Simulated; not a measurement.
# K2OsBr6, LDA with spin-orbit coupling: a self-consistent calculation at fixed positions

Program: an electronic-structure code (development build), plane waves with its own PAW datasets. The cell is strained, with displaced atoms. It was generated, and needn't be a real material.

## Input

Lengths are in Å, energies in eV and positions fractional. Keys for the starting density, mixing and convergence are left out.

```yaml
crystal:
  lattice:
    - [0.098283, 5.370964, 5.281471]
    - [5.383382, -0.018691, 5.398445]
    - [5.242488, 5.347044, 0.122203]
  atoms:
    - { symbol: K, position: [0.284533, 0.245187, 0.232982] }
    - { symbol: K, position: [0.76686, 0.719603, 0.74557] }
    - { symbol: Os, position: [0.98718, 0.027199, 0.994226] }
    - { symbol: Br, position: [0.759275, 0.232106, 0.307343] }
    - { symbol: Br, position: [0.260743, 0.753253, 0.266798] }
    - { symbol: Br, position: [0.238067, 0.736031, 0.769262] }
    - { symbol: Br, position: [0.786189, 0.249945, 0.715377] }
    - { symbol: Br, position: [0.253136, 0.247523, 0.757567] }
    - { symbol: Br, position: [0.798138, 0.720697, 0.254633] }
kpoints:
  mp_grid: { grid: [3, 3, 3], shift: [0.0, 0.5, 0.5] }
magnetization:
  noncollinear: true
  spin_orbit: true
scf:
  occupations: { method: gaussian, width: 0.0612 }
hamiltonian:
  pseudopotentials: { kind: paw_fr }
  xc: lda
basis:
  ecutwfc: 420
```

## Result

- Free energy: -30309.9604 eV per cell, -3367.7734 eV per atom (its zero depends on the PAW datasets)
- Energy extrapolated to zero smearing: -30309.9603 eV per cell
- Valence electrons: 76
- k-points at the start of the run: 14
- Spin: spinor wavefunctions, with every site's spin moment under 0.01 μB

Electrons near each atom are the smooth valence density's integral over a sphere (radii in Å: K 1.40, Os 1.40, Br 1.40). The spheres may overlap, only waves up to 11 Å⁻¹ are summed, and the values aren't ionic charges.

| Atom | Electrons |
|---|---|
| K 1 | 7.77 |
| K 2 | 7.77 |
| Os 3 | 14.27 |
| Br 4 | 5.95 |
| Br 5 | 5.95 |
| Br 6 | 5.96 |
| Br 7 | 6.00 |
| Br 8 | 6.00 |
| Br 9 | 5.98 |

Long-wave Fourier components of the smooth valence density, as its integral over the cell times exp(-iG·r), in electrons:

| h k l | d, Å | Re | Im |
|---|---|---|---|
| 0 1 0 | 6.231 | 11.6 | -2.39 |
| 1 1 1 | 6.202 | 12.7 | -0.46 |
| 1 0 0 | 6.047 | 16.0 | 0.75 |
| 0 0 1 | 6.011 | 11.1 | 0.65 |
| 1 0 1 | 5.368 | 8.71 | -0.65 |
| 1 1 0 | 5.275 | 9.27 | -0.34 |
| 0 1 1 | 5.260 | 9.34 | -1.68 |
| 1 2 1 | 3.812 | 14.1 | -1.59 |
| 1 -1 0 | 3.772 | 13.6 | -0.63 |
| 2 1 1 | 3.765 | 14.8 | 1.65 |
| 0 1 -1 | 3.760 | 14.0 | 0.25 |
| 1 1 2 | 3.742 | 15.5 | 2.91 |
| 1 0 -1 | 3.643 | 14.1 | -4.64 |
| 1 -1 1 | 3.246 | 10.2 | 2.56 |

A later search on this cell and these settings reached a lower state, so the state above isn't the ground state.
